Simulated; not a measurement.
# Ir3Nb, PBE: a self-consistent calculation at fixed positions

Program: an electronic-structure code (development build), plane waves with its own PAW datasets. The cell is a known structure type with other elements put in, at an estimated volume. It was generated, and needn't be a real material.

## Input

Lengths are in Å, energies in eV and positions fractional. Keys for the starting density, mixing and convergence are left out.

```yaml
crystal:
  lattice:
    - [3.939617, 0.0, 0.0]
    - [0.0, 3.939617, 0.0]
    - [0.0, 0.0, 3.939617]
  atoms:
    - { symbol: Ir, position: [0.0, 0.5, 0.5] }
    - { symbol: Ir, position: [0.5, 0.0, 0.5] }
    - { symbol: Ir, position: [0.5, 0.5, 0.0] }
    - { symbol: Nb, position: [0.0, 0.0, 0.0] }
kpoints:
  mp_grid: { grid: [5, 5, 5], shift: [0.0, 0.0, 0.0] }
magnetization:
  spin_polarized: false
scf:
  occupations: { method: methfessel_paxton, width: 0.0152 }
  lower_state_search: "off"
hamiltonian:
  pseudopotentials: { kind: paw }
  xc: pbe
basis:
  ecutwfc: 420
```

## Result

- Free energy: -40360.6300 eV per cell, -10090.1575 eV per atom (its zero depends on the PAW datasets)
- Energy extrapolated to zero smearing: -40360.6299 eV per cell
- Valence electrons: 64
- k-points at the start of the run: 10
- Spin: not polarised

Electrons near each atom are the smooth valence density's integral over a sphere (radii in Å: Ir 1.40, Nb 1.40). The spheres may overlap, only waves up to 11 Å⁻¹ are summed, and the values aren't ionic charges.

| Atom | Electrons |
|---|---|
| Ir 1 | 16.12 |
| Ir 2 | 16.12 |
| Ir 3 | 16.12 |
| Nb 4 | 11.47 |

Long-wave Fourier components of the smooth valence density, as its integral over the cell times exp(-iG·r), in electrons:

| h k l | d, Å | Re | Im |
|---|---|---|---|
| 0 0 1 | 3.940 | -3.64 | 0.00 |
| 0 1 0 | 3.940 | -3.64 | 0.00 |
| 1 0 0 | 3.940 | -3.64 | 0.00 |
| 0 1 1 | 2.786 | -3.02 | 0.00 |
| 0 1 -1 | 2.786 | -3.02 | 0.00 |
| 1 0 1 | 2.786 | -3.02 | 0.00 |
| 1 0 -1 | 2.786 | -3.02 | 0.00 |
| 1 1 0 | 2.786 | -3.02 | 0.00 |
| 1 -1 0 | 2.786 | -3.02 | 0.00 |
| 1 1 1 | 2.275 | 25.6 | 0.00 |
| 1 1 -1 | 2.275 | 25.6 | 0.00 |
| 1 -1 1 | 2.275 | 25.6 | 0.00 |
| 1 -1 -1 | 2.275 | 25.6 | 0.00 |
| 0 0 2 | 1.970 | 20.0 | 0.00 |

This state isn't known to be the ground state.
